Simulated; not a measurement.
# Mo4Cu2, a composed functional: a self-consistent calculation at fixed positions

Program: an electronic-structure code (development build), plane waves with its own PAW datasets. The cell is a known structure type with other elements put in, at an estimated volume. It was generated, and needn't be a real material.

## Input

Lengths are in Å, energies in eV and positions fractional. Keys for the starting density, mixing and convergence are left out.

```yaml
crystal:
  lattice:
    - [4.36207, 0.0, 0.0]
    - [-2.181035, 3.777666, 0.0]
    - [0.0, 0.0, 5.515541]
  atoms:
    - { symbol: Mo, position: [0.3333, 0.6667, 0.75] }
    - { symbol: Mo, position: [0.6666, 0.3333, 0.25] }
    - { symbol: Cu, position: [0.3333, 0.6667, 0.25] }
    - { symbol: Cu, position: [0.6666, 0.3333, 0.75] }
    - { symbol: Mo, position: [0.0, 0.0, 0.0] }
    - { symbol: Mo, position: [0.0, 0.0, 0.5] }
kpoints:
  mp_grid: { grid: [5, 5, 3], shift: [0.0, 0.0, 0.0] }
magnetization:
  spin_polarized: false
scf:
  occupations: { method: fermi_dirac }
  lower_state_search: "off"
hamiltonian:
  pseudopotentials: { kind: paw }
  xc: { exchange: { rpbe: 0.86, pbe: 0.14 }, correlation: pbe }
basis:
  ecutwfc: 420
```

## Result

- Free energy: -33105.6196 eV per cell, -5517.6033 eV per atom (its zero depends on the PAW datasets)
- Energy extrapolated to zero smearing: -33105.5410 eV per cell
- Valence electrons: 94
- k-points at the start of the run: 18
- Spin: not polarised

Electrons near each atom are the smooth valence density's integral over a sphere (radii in Å: Mo 1.40, Cu 1.40). The spheres may overlap, only waves up to 11 Å⁻¹ are summed, and the values aren't ionic charges.

| Atom | Electrons |
|---|---|
| Mo 1 | 12.61 |
| Mo 2 | 12.61 |
| Cu 3 | 19.01 |
| Cu 4 | 19.01 |
| Mo 5 | 12.64 |
| Mo 6 | 12.64 |

Long-wave Fourier components of the smooth valence density, as its integral over the cell times exp(-iG·r), in electrons:

| h k l | d, Å | Re | Im |
|---|---|---|---|
| 0 1 0 | 3.778 | -6.41 | 0.00 |
| 1 0 0 | 3.778 | -6.42 | -0.01 |
| 1 -1 0 | 3.778 | -6.42 | -0.01 |
| 0 1 1 | 3.117 | 11.8 | 0.00 |
| 0 1 -1 | 3.117 | -11.8 | 0.00 |
| 1 0 1 | 3.117 | -11.8 | 0.00 |
| 1 0 -1 | 3.117 | 11.8 | 0.00 |
| 1 -1 1 | 3.117 | 11.8 | 0.00 |
| 1 -1 -1 | 3.117 | -11.8 | 0.00 |
| 0 0 2 | 2.758 | -27.9 | 0.00 |
| 0 1 2 | 2.227 | 27.8 | 0.00 |
| 0 1 -2 | 2.227 | 27.8 | 0.00 |
| 1 0 2 | 2.227 | 27.8 | 0.01 |
| 1 0 -2 | 2.227 | 27.8 | 0.01 |

This state isn't known to be the ground state.
